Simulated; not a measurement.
# Re2Al2Sr3, r2SCAN: a self-consistent calculation at fixed positions

Program: an electronic-structure code (development build), plane waves with its own PAW datasets. The cell is a known structure type with other elements put in, then strained and with its atoms displaced. It was generated, and needn't be a real material.

## Input

Lengths are in Å, energies in eV and positions fractional. Keys for the starting density, mixing and convergence are left out.

```yaml
crystal:
  lattice:
    - [0.029069, -0.028993, 4.63345]
    - [4.230493, 0.017998, 0.026253]
    - [2.140609, 9.301527, -2.361639]
  atoms:
    - { symbol: Re, position: [0.331603, 0.639308, 0.725458] }
    - { symbol: Re, position: [0.604301, 0.376545, 0.282194] }
    - { symbol: Al, position: [0.429866, 0.039981, 0.896634] }
    - { symbol: Al, position: [0.540067, 0.950823, 0.125344] }
    - { symbol: Sr, position: [0.10065, 0.433057, 0.009973] }
    - { symbol: Sr, position: [0.14918, 0.849411, 0.366279] }
    - { symbol: Sr, position: [0.785351, 0.169035, 0.598031] }
kpoints:
  mp_grid: { grid: [4, 5, 2], shift: [0.5, 0.5, 0.5] }
magnetization:
  spin_polarized: false
scf:
  occupations: { method: fermi_dirac }
  lower_state_search: "off"
hamiltonian:
  pseudopotentials: { kind: paw }
  xc: r2scan
basis:
  ecutwfc: 500
```

## Result

- Free energy: -33500.2631 eV per cell, -4785.7519 eV per atom (its zero depends on the PAW datasets)
- Energy extrapolated to zero smearing: -33500.1381 eV per cell
- Valence electrons: 66
- k-points at the start of the run: 20
- Spin: not polarised

Electrons near each atom are the smooth valence density's integral over a sphere (radii in Å: Re 1.40, Al 1.40, Sr 1.40). The spheres may overlap, only waves up to 11 Å⁻¹ are summed, and the values aren't ionic charges.

| Atom | Electrons |
|---|---|
| Re 1 | 13.43 |
| Re 2 | 13.61 |
| Al 3 | 2.42 |
| Al 4 | 2.57 |
| Sr 5 | 8.20 |
| Sr 6 | 8.14 |
| Sr 7 | 8.12 |

Long-wave Fourier components of the smooth valence density, as its integral over the cell times exp(-iG·r), in electrons:

| h k l | d, Å | Re | Im |
|---|---|---|---|
| 0 0 1 | 9.277 | -5.48 | -2.23 |
| 0 0 2 | 4.639 | -13.1 | 0.50 |
| 1 0 -1 | 4.508 | -7.20 | -7.05 |
| 1 0 0 | 4.482 | -6.64 | -6.12 |
| 0 1 1 | 4.132 | -14.7 | -1.20 |
| 0 1 0 | 4.117 | -11.3 | -2.19 |
| 1 0 -2 | 3.731 | 11.2 | 1.40 |
| 1 0 1 | 3.686 | 10.2 | -3.95 |
| 0 1 2 | 3.506 | 4.07 | -4.75 |
| 0 1 -1 | 3.478 | 1.88 | -1.12 |
| 1 1 0 | 3.144 | 20.5 | 4.89 |
| 1 -1 -1 | 3.104 | 21.7 | 9.82 |
| 0 0 3 | 3.092 | 17.9 | 0.45 |
| 1 1 -1 | 2.979 | -13.6 | -0.12 |

This state isn't known to be the ground state.
